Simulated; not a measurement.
# Y2As2, r2SCAN0: a self-consistent calculation at fixed positions

Program: an electronic-structure code (development build), plane waves with its own PAW datasets. The cell is strained, with displaced atoms. It was generated, and needn't be a real material.

## Input

Lengths are in Å, energies in eV and positions fractional. Keys for the starting density, mixing and convergence are left out.

```yaml
crystal:
  lattice:
    - [-2.875159, 0.002486, 2.87685]
    - [2.865938, 0.002508, 2.86763]
    - [2.2e-05, 5.740391, 0.004993]
  atoms:
    - { symbol: "Y", position: [0.041425, 0.004596, 0.483846] }
    - { symbol: "Y", position: [0.483943, 0.557997, 0.96175] }
    - { symbol: As, position: [0.067162, 0.077381, 0.007508] }
    - { symbol: As, position: [0.608151, 0.514249, 0.513083] }
kpoints:
  mp_grid: { grid: [3, 3, 2], shift: [0, 0, 0] }
magnetization:
  spin_polarized: false
scf:
  occupations: { method: fermi_dirac }
hamiltonian:
  pseudopotentials: { kind: paw }
  xc: r2scan0
basis:
  ecutwfc: 500
```

## Result

The hybrid ran on the mesh above. Its free energy and density were then corrected to a 5×5×3 mesh, by adding the change that an r2SCAN run showed between the two meshes.

- Free energy: -17452.7518 eV per cell, -4363.1880 eV per atom (its zero depends on the PAW datasets)
- Valence electrons: 52
- k-points at the start of the run: 10
- Spin: not polarised

Electrons near each atom are the smooth valence density's integral over a sphere (radii in Å: Y 1.40, As 1.40). The spheres may overlap, only waves up to 11 Å⁻¹ are summed, and the values aren't ionic charges.

| Atom | Electrons |
|---|---|
| Y 1 | 8.87 |
| Y 2 | 8.93 |
| As 3 | 14.42 |
| As 4 | 14.42 |

Long-wave Fourier components of the smooth valence density, as the integral over the cell of the density times exp(-iG·r), in electrons:

| h k l | d, Å | Re | Im |
|---|---|---|---|
| 0 0 1 | 5.740 | -0.15 | 1.65 |
| 1 0 0 | 4.067 | 1.40 | 0.14 |
| 0 1 0 | 4.054 | -0.89 | -2.27 |
| 1 0 1 | 3.321 | 6.30 | -13.5 |
| 1 0 -1 | 3.317 | 7.90 | -7.24 |
| 0 1 1 | 3.313 | 8.49 | -7.10 |
| 0 1 -1 | 3.310 | 10.1 | -0.63 |
| 1 1 0 | 2.872 | 22.6 | -17.4 |
| 1 -1 0 | 2.870 | 27.3 | -3.82 |
| 0 0 2 | 2.870 | 28.8 | 0.69 |
| 1 1 1 | 2.570 | -0.65 | 0.14 |
| 1 -1 -1 | 2.567 | 1.21 | 7.68 |
| 1 -1 1 | 2.567 | 0.98 | 9.12 |
| 1 1 -1 | 2.567 | -1.33 | -1.57 |

This state isn't known to be the ground state.
